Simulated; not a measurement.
# Se2CrAg, a composed functional: a self-consistent calculation at fixed positions

Program: an electronic-structure code (development build), plane waves with its own PAW datasets. The cell is strained, with displaced atoms. It was generated, and needn't be a real material.

## Input

Lengths are in Å, energies in eV and positions fractional. Keys for the starting density, mixing and convergence are left out.

```yaml
crystal:
  lattice:
    - [3.901105, 0.034793, 0.009224]
    - [-1.920421, 3.139515, 0.00855]
    - [-1.922831, 1.064032, 7.012807]
  atoms:
    - { symbol: Se, position: [0.144384, 0.801273, 0.435371], spin: 0.0 }
    - { symbol: Cr, position: [0.745315, 0.331981, 0.18628], spin: 3.0 }
    - { symbol: Ag, position: [0.260023, 0.692358, 0.823378], spin: 0.0 }
    - { symbol: Se, position: [0.039522, 0.003733, 0.988987], spin: 0.0 }
kpoints:
  mp_grid: { grid: [3, 4, 2], shift: [0, 0, 0] }
magnetization:
  spin_polarized: true
scf:
  occupations: { method: gaussian, width: 0.0105 }
  lower_state_search: full
hamiltonian:
  pseudopotentials: { kind: paw }
  xc:
    exchange: hjs_pbesol
    correlation: pbesol
    exx: { coeff: 0.206, omega: 0.225 }
basis:
  ecutwfc: 420
```

## Result

The hybrid ran on the mesh above. Its free energy and density were then corrected to a 5×6×3 mesh, by adding the change that a PBEsol run showed between the two meshes.

- Free energy: -21766.7805 eV per cell, -5441.6951 eV per atom (its zero depends on the PAW datasets)
- Valence electrons: 65
- Spin: collinear
- Total spin moment of the cell: about 2.9 μB

Electrons near each atom are the smooth valence density's integral over a sphere (radii in Å: Se 1.40, Cr 1.40, Ag 1.40). The spheres may overlap, only waves up to 11 Å⁻¹ are summed, and the values aren't ionic charges. The spin moments are the program's own, from other spheres that don't overlap.

| Atom | Electrons | Spin moment, μB |
|---|---|---|
| Se 1 | 14.90 | -0.38 |
| Cr 2 | 13.12 | 3.27 |
| Ag 3 | 18.28 | -0.04 |
| Se 4 | 15.49 | -0.14 |

Long-wave Fourier components of the smooth valence density, as its integral over the cell times exp(-iG·r), in electrons:

| h k l | d, Å | Re | Im |
|---|---|---|---|
| 0 0 1 | 7.013 | 13.8 | -0.96 |
| 0 0 2 | 3.506 | 4.50 | 14.1 |
| 1 0 0 | 3.309 | 17.2 | -15.5 |
| 1 -1 -1 | 3.252 | 21.5 | 6.53 |
| 1 0 -1 | 3.181 | -13.3 | 5.76 |
| 1 -1 0 | 3.141 | -15.3 | -11.5 |
| 0 1 0 | 3.118 | 5.30 | 14.1 |
| 0 1 1 | 3.030 | -10.1 | -7.97 |
| 1 0 1 | 2.834 | 19.8 | 0.81 |
| 1 -1 -2 | 2.790 | 18.7 | -1.94 |
| 0 1 -1 | 2.697 | 16.5 | -6.81 |
| 1 0 -2 | 2.608 | -6.89 | -12.1 |
| 1 -1 1 | 2.592 | -4.23 | 5.88 |
| 0 1 2 | 2.535 | -3.10 | 8.19 |

This state isn't known to be the ground state.
